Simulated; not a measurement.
# Li2C2S6, PBE: a self-consistent calculation at fixed positions

Program: an electronic-structure code (development build), plane waves with its own PAW datasets. The cell is a known structure type with other elements put in, then strained and with its atoms displaced. It was generated, and needn't be a real material.

## Input

Lengths are in Å, energies in eV and positions fractional. Keys for the starting density, mixing and convergence are left out.

```yaml
crystal:
  lattice:
    - [5.046579, 3.222488, -0.006225]
    - [5.123274, -3.344154, -0.039026]
    - [3.494439, -0.066391, -5.068428]
  atoms:
    - { symbol: Li, position: [0.198503, 0.804592, 0.016104] }
    - { symbol: Li, position: [0.729735, 0.261042, 0.995876] }
    - { symbol: C, position: [0.135806, 0.188566, 0.407987] }
    - { symbol: C, position: [0.861094, 0.869813, 0.570407] }
    - { symbol: S, position: [0.834198, 0.216091, 0.467955] }
    - { symbol: S, position: [0.220629, 0.802654, 0.485146] }
    - { symbol: S, position: [0.219568, 0.186999, 0.651331] }
    - { symbol: S, position: [0.813885, 0.796052, 0.324387] }
    - { symbol: S, position: [0.333913, 0.34992, 0.039206] }
    - { symbol: S, position: [0.721908, 0.658183, 0.880765] }
kpoints:
  mp_grid: { grid: [4, 4, 4], shift: [0.0, 0.0, 0.0] }
magnetization:
  spin_polarized: false
scf:
  occupations: { method: fermi_dirac }
  lower_state_search: "off"
hamiltonian:
  pseudopotentials: { kind: paw }
  xc: pbe
basis:
  ecutwfc: 420
```

## Result

- Free energy: -6321.3691 eV per cell, -632.1369 eV per atom (its zero depends on the PAW datasets)
- Energy extrapolated to zero smearing: -6321.2594 eV per cell
- Valence electrons: 50
- k-points at the start of the run: 36
- Spin: not polarised

Electrons near each atom are the smooth valence density's integral over a sphere (radii in Å: Li 1.40, C 1.06, S 1.32). The spheres may overlap, only waves up to 11 Å⁻¹ are summed, and the values aren't ionic charges.

| Atom | Electrons |
|---|---|
| Li 1 | 3.05 |
| Li 2 | 3.25 |
| C 3 | 4.22 |
| C 4 | 4.11 |
| S 5 | 5.95 |
| S 6 | 5.36 |
| S 7 | 5.44 |
| S 8 | 5.32 |
| S 9 | 5.31 |
| S 10 | 5.53 |

Long-wave Fourier components of the smooth valence density, as its integral over the cell times exp(-iG·r), in electrons:

| h k l | d, Å | Re | Im |
|---|---|---|---|
| 0 1 0 | 5.195 | 4.32 | -0.63 |
| 1 0 0 | 5.126 | 7.20 | -0.13 |
| 0 0 1 | 5.053 | -6.43 | -0.25 |
| 1 1 1 | 4.855 | 1.85 | 0.97 |
| 0 1 1 | 4.538 | -9.01 | -0.86 |
| 1 0 1 | 4.440 | -8.47 | -0.99 |
| 1 1 0 | 4.173 | -0.52 | -0.11 |
| 1 -1 0 | 3.283 | 8.04 | -1.93 |
| 1 0 -1 | 3.105 | -6.86 | 1.48 |
| 0 1 -1 | 3.102 | -7.10 | 0.63 |
| 1 1 2 | 3.075 | 13.1 | 0.57 |
| 1 2 1 | 3.040 | 7.19 | -0.74 |
| 2 1 1 | 2.983 | 5.33 | -0.42 |
| 1 -1 -1 | 2.765 | -2.97 | -3.50 |

This state isn't known to be the ground state.
